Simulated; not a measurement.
# F7SnMg4Tl2Li2, PBEsol: a self-consistent calculation at fixed positions

Program: an electronic-structure code (development build), plane waves with its own PAW datasets. The cell is a stack of two films. It was generated, and needn't be a real material.

## Input

Lengths are in Å, energies in eV and positions fractional. Keys for the starting density, mixing and convergence are left out.

```yaml
crystal:
  lattice:
    - [4.900906, 0.026409, -0.011304]
    - [2.426649, 4.318795, -0.011709]
    - [-0.029664, -0.018413, 12.861218]
  atoms:
    - { symbol: F, position: [0.909551, 0.194976, 0.145322] }
    - { symbol: F, position: [0.239871, 0.283631, 0.339969] }
    - { symbol: F, position: [0.270148, 0.640392, 0.142808] }
    - { symbol: F, position: [0.874656, 0.889043, 0.327111] }
    - { symbol: Sn, position: [0.229582, 0.872376, 0.051372] }
    - { symbol: F, position: [0.603186, 0.27177, 0.23411] }
    - { symbol: F, position: [0.621115, 0.543566, 0.335859] }
    - { symbol: F, position: [0.493962, 0.981813, 0.136172] }
    - { symbol: Mg, position: [0.541794, 0.202449, 0.506568] }
    - { symbol: Mg, position: [0.826931, 0.522797, 0.790867] }
    - { symbol: Mg, position: [0.175059, 0.87455, 0.637649] }
    - { symbol: Mg, position: [0.524508, 0.163767, 0.920808] }
    - { symbol: Tl, position: [0.159143, 0.898488, 0.440952] }
    - { symbol: Tl, position: [0.504395, 0.214473, 0.720397] }
    - { symbol: Li, position: [0.885849, 0.514026, 0.566794] }
    - { symbol: Li, position: [0.130835, 0.86775, 0.860469] }
kpoints:
  mp_grid: { grid: [4, 4, 2], shift: [0.0, 0.5, 0.0] }
magnetization:
  spin_polarized: false
scf:
  occupations: { method: gaussian, width: 0.0196 }
  lower_state_search: "off"
hamiltonian:
  pseudopotentials: { kind: paw }
  xc: pbesol
basis:
  ecutwfc: 420
```

## Result

- Free energy: -42185.3558 eV per cell, -2636.5847 eV per atom (its zero depends on the PAW datasets)
- Energy extrapolated to zero smearing: -42185.3540 eV per cell
- Valence electrons: 135
- k-points at the start of the run: 16
- Spin: not polarised

Electrons near each atom are the smooth valence density's integral over a sphere (radii in Å: F 0.96, Sn 1.40, Mg 1.40, Tl 1.40, Li 1.40). The spheres may overlap, only waves up to 11 Å⁻¹ are summed, and the values aren't ionic charges.

| Atom | Electrons |
|---|---|
| F 1 | 6.62 |
| F 2 | 6.51 |
| F 3 | 6.99 |
| F 4 | 6.60 |
| Sn 5 | 13.84 |
| F 6 | 6.39 |
| F 7 | 6.48 |
| F 8 | 6.66 |
| Mg 9 | 8.86 |
| Mg 10 | 8.88 |
| Mg 11 | 9.01 |
| Mg 12 | 8.87 |
| Tl 13 | 11.41 |
| Tl 14 | 11.53 |
| Li 15 | 2.59 |
| Li 16 | 2.84 |

Long-wave Fourier components of the smooth valence density, as its integral over the cell times exp(-iG·r), in electrons:

| h k l | d, Å | Re | Im |
|---|---|---|---|
| 0 0 1 | 12.861 | -3.64 | -12.5 |
| 0 0 2 | 6.431 | -7.55 | -4.33 |
| 0 1 0 | 4.306 | 21.2 | -8.89 |
| 0 0 3 | 4.287 | -1.85 | -16.6 |
| 1 0 0 | 4.260 | -14.4 | -11.4 |
| 1 1 0 | 4.259 | 20.7 | 9.57 |
| 0 1 -1 | 4.086 | -0.99 | 6.62 |
| 0 1 1 | 4.079 | 5.65 | -1.66 |
| 1 1 -1 | 4.050 | 0.88 | 5.97 |
| 1 0 -1 | 4.047 | -0.62 | -0.41 |
| 1 0 1 | 4.040 | -8.36 | -3.22 |
| 1 1 1 | 4.037 | -3.50 | -17.6 |
| 0 1 -2 | 3.582 | 12.4 | 18.7 |
| 0 1 2 | 3.573 | 23.2 | -0.31 |

This state isn't known to be the ground state.
